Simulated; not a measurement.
# C4Mg2Si2, PBE: a self-consistent calculation at fixed positions

Program: an electronic-structure code (development build), plane waves with its own PAW datasets. The cell is a known structure type with other elements put in, at an estimated volume. It was generated, and needn't be a real material.

## Input

Lengths are in Å, energies in eV and positions fractional. Keys for the starting density, mixing and convergence are left out.

```yaml
crystal:
  lattice:
    - [0.0, 5.048249, 0.0]
    - [5.048249, 0.0, 0.0]
    - [2.524125, 2.524125, -4.453948]
  atoms:
    - { symbol: C, position: [0.375, 0.395, 0.75] }
    - { symbol: C, position: [0.605, 0.125, 0.25] }
    - { symbol: C, position: [0.875, 0.855, 0.75] }
    - { symbol: C, position: [0.145, 0.625, 0.25] }
    - { symbol: Mg, position: [0.5, 0.5, 0.0] }
    - { symbol: Mg, position: [0.25, 0.75, 0.5] }
    - { symbol: Si, position: [0.0, 0.0, 0.0] }
    - { symbol: Si, position: [0.75, 0.25, 0.5] }
kpoints:
  mp_grid: { grid: [4, 4, 4], shift: [0.0, 0.0, 0.5] }
magnetization:
  spin_polarized: false
scf:
  occupations: { method: fermi_dirac }
  lower_state_search: "off"
hamiltonian:
  pseudopotentials: { kind: paw }
  xc: pbe
basis:
  ecutwfc: 420
```

## Result

- Free energy: -6112.8700 eV per cell, -764.1088 eV per atom (its zero depends on the PAW datasets)
- Energy extrapolated to zero smearing: -6112.7879 eV per cell
- Valence electrons: 44
- k-points at the start of the run: 11
- Spin: not polarised

Electrons near each atom are the smooth valence density's integral over a sphere (radii in Å: C 1.06, Mg 1.40, Si 1.40). The spheres may overlap, only waves up to 11 Å⁻¹ are summed, and the values aren't ionic charges.

| Atom | Electrons |
|---|---|
| C 1 | 3.56 |
| C 2 | 3.56 |
| C 3 | 3.56 |
| C 4 | 3.56 |
| Mg 5 | 9.74 |
| Mg 6 | 9.74 |
| Si 7 | 3.25 |
| Si 8 | 3.25 |

Long-wave Fourier components of the smooth valence density, as its integral over the cell times exp(-iG·r), in electrons:

| h k l | d, Å | Re | Im |
|---|---|---|---|
| 0 1 0 | 4.392 | -6.73 | 6.73 |
| 0 1 1 | 4.392 | -6.73 | -6.73 |
| 1 0 0 | 4.392 | -6.73 | -6.73 |
| 1 0 1 | 4.392 | -6.73 | 6.73 |
| 1 1 2 | 2.785 | 15.2 | -8.68 |
| 1 1 0 | 2.785 | 15.2 | 8.68 |
| 1 -1 1 | 2.785 | 15.2 | 8.68 |
| 1 -1 -1 | 2.785 | 15.2 | -8.68 |
| 0 1 2 | 2.559 | -5.69 | 5.69 |
| 0 1 -1 | 2.559 | -5.69 | -5.69 |
| 1 0 2 | 2.559 | -5.69 | -5.69 |
| 1 0 -1 | 2.559 | -5.69 | 5.69 |
| 0 2 1 | 2.524 | 6.93 | 0.00 |
| 2 0 1 | 2.524 | 6.93 | 0.00 |

This state isn't known to be the ground state.
